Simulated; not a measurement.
# Ni2SrSb2, PBE with spin-orbit coupling: a self-consistent calculation at fixed positions

Program: an electronic-structure code (development build), plane waves with its own PAW datasets. The cell is strained, with displaced atoms. It was generated, and needn't be a real material.

## Input

Lengths are in Å, energies in eV and positions fractional. Keys for the starting density, mixing and convergence are left out.

```yaml
crystal:
  lattice:
    - [-0.011066, 4.380317, 0.040839]
    - [4.310742, -0.011066, 0.08224]
    - [2.050489, 2.135291, -5.029885]
  atoms:
    - { symbol: Ni, position: [0.706838, 0.211419, 0.514277], spin: 2, spin_axis: [0.35133, 0.36586, -0.86181] }
    - { symbol: Ni, position: [0.274868, 0.73369, 0.520312], spin: 2, spin_axis: [0.35133, 0.36586, -0.86181] }
    - { symbol: Sr, position: [0.999174, 0.005336, 0.000714] }
    - { symbol: Sb, position: [0.362544, 0.384669, 0.256011] }
    - { symbol: Sb, position: [0.648763, 0.6047, 0.722379] }
kpoints:
  mp_grid: { grid: [5, 5, 4], shift: [0.0, 0.0, 0.0] }
magnetization:
  noncollinear: true
  spin_orbit: true
scf:
  occupations: { method: cold, width: 0.0112 }
hamiltonian:
  pseudopotentials: { kind: paw_fr }
  xc: pbe
basis:
  ecutwfc: 420
```

## Result

- Free energy: -28200.4612 eV per cell, -5640.0922 eV per atom (its zero depends on the PAW datasets)
- Energy extrapolated to zero smearing: -28200.4612 eV per cell
- Valence electrons: 76
- k-points at the start of the run: 100
- Spin: spinor wavefunctions, with every site's spin moment under 0.01 μB

Electrons near each atom are the smooth valence density's integral over a sphere (radii in Å: Ni 1.38, Sr 1.40, Sb 1.40). The spheres may overlap, only waves up to 11 Å⁻¹ are summed, and the values aren't ionic charges.

| Atom | Electrons |
|---|---|
| Ni 1 | 17.91 |
| Ni 2 | 17.92 |
| Sr 3 | 8.13 |
| Sb 4 | 13.41 |
| Sb 5 | 13.54 |

Long-wave Fourier components of the smooth valence density, as the integral over the cell of the density times exp(-iG·r), in electrons:

| h k l | d, Å | Re | Im |
|---|---|---|---|
| 0 0 1 | 5.088 | -27.5 | 3.32 |
| 1 0 0 | 4.051 | -13.9 | 0.13 |
| 0 1 0 | 4.024 | -8.46 | -0.42 |
| 1 0 1 | 3.995 | -2.22 | -0.85 |
| 0 1 1 | 3.913 | -8.42 | -1.60 |
| 1 -1 0 | 3.080 | -4.76 | 2.12 |
| 1 1 1 | 3.063 | -3.48 | -2.16 |
| 0 1 -1 | 2.717 | 14.4 | -0.89 |
| 1 0 -1 | 2.707 | 22.6 | -0.55 |
| 1 1 0 | 2.673 | 27.7 | 5.52 |
| 1 0 2 | 2.657 | 9.84 | 2.25 |
| 1 -1 1 | 2.651 | 30.1 | -5.48 |
| 1 -1 -1 | 2.619 | 24.2 | 0.66 |
| 0 1 2 | 2.616 | 20.3 | 2.07 |

This state isn't known to be the ground state.
